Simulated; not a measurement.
# Ag2AsKO4, r2SCAN: a self-consistent calculation at fixed positions

Program: an electronic-structure code (development build), plane waves with its own PAW datasets. The cell is a slab in vacuum. It was generated, and needn't be a real material.

## Input

Lengths are in Å, energies in eV and positions fractional. Keys for the starting density, mixing and convergence are left out.

```yaml
crystal:
  lattice:
    - [5.998404, 0.0, 0.0]
    - [0.246374, 7.21902, 0.0]
    - [0.0, 0.0, 18.94851868]
  atoms:
    - { symbol: Ag, position: [0.089901, 0.341409, 0.54457488] }
    - { symbol: Ag, position: [0.076645, 0.840728, 0.55141612] }
    - { symbol: As, position: [0.573283, 0.5846, 0.55094779] }
    - { symbol: K, position: [0.574973, 0.09026, 0.54380995] }
    - { symbol: O, position: [0.878081, 0.23156, 0.45077726] }
    - { symbol: O, position: [0.263041, 0.959996, 0.44858388] }
    - { symbol: O, position: [0.745191, 0.725196, 0.49918818] }
    - { symbol: O, position: [0.402791, 0.462467, 0.48807741] }
kpoints:
  mp_grid: { grid: [3, 3, 1], shift: [0.0, 0.5, 0.0] }
magnetization:
  spin_polarized: false
scf:
  occupations: { method: fermi_dirac }
  lower_state_search: "off"
hamiltonian:
  pseudopotentials: { kind: paw }
  xc: r2scan
efield:
  axis: 3
  dipole_correction: true
basis:
  ecutwfc: 500
```

## Result

- Free energy: -23875.0867 eV per cell, -2984.3858 eV per atom (its zero depends on the PAW datasets)
- Energy extrapolated to zero smearing: -23874.9495 eV per cell
- Valence electrons: 86
- k-points at the start of the run: 5
- Spin: not polarised

Electrons near each atom are the smooth valence density's integral over a sphere (radii in Å: Ag 1.40, As 1.40, K 1.40, O 0.95). The spheres may overlap, only waves up to 11 Å⁻¹ are summed, and the values aren't ionic charges.

| Atom | Electrons |
|---|---|
| Ag 1 | 17.80 |
| Ag 2 | 17.78 |
| As 3 | 14.57 |
| K 4 | 7.83 |
| O 5 | 5.22 |
| O 6 | 5.20 |
| O 7 | 5.57 |
| O 8 | 5.52 |

Long-wave Fourier components of the smooth valence density, as its integral over the cell times exp(-iG·r), in electrons:

| h k l | d, Å | Re | Im |
|---|---|---|---|
| 0 0 1 | 18.948 | -81.6 | 13.6 |
| 0 0 2 | 9.474 | 69.4 | -25.0 |
| 0 1 0 | 7.219 | -5.52 | 2.83 |
| 0 1 1 | 6.746 | 2.51 | -5.76 |
| 0 1 -1 | 6.746 | 8.55 | 0.51 |
| 0 0 3 | 6.316 | -51.6 | 32.5 |
| 1 0 0 | 5.995 | 9.68 | -6.97 |
| 0 1 2 | 5.742 | -0.10 | 7.82 |
| 0 1 -2 | 5.742 | -11.0 | -3.67 |
| 1 0 1 | 5.716 | -7.56 | 8.88 |
| 1 0 -1 | 5.716 | -10.4 | 4.04 |
| 1 0 2 | 5.066 | 4.33 | -9.59 |
| 1 0 -2 | 5.066 | 9.59 | -0.47 |
| 0 1 3 | 4.754 | -1.29 | -8.80 |

This state isn't known to be the ground state.
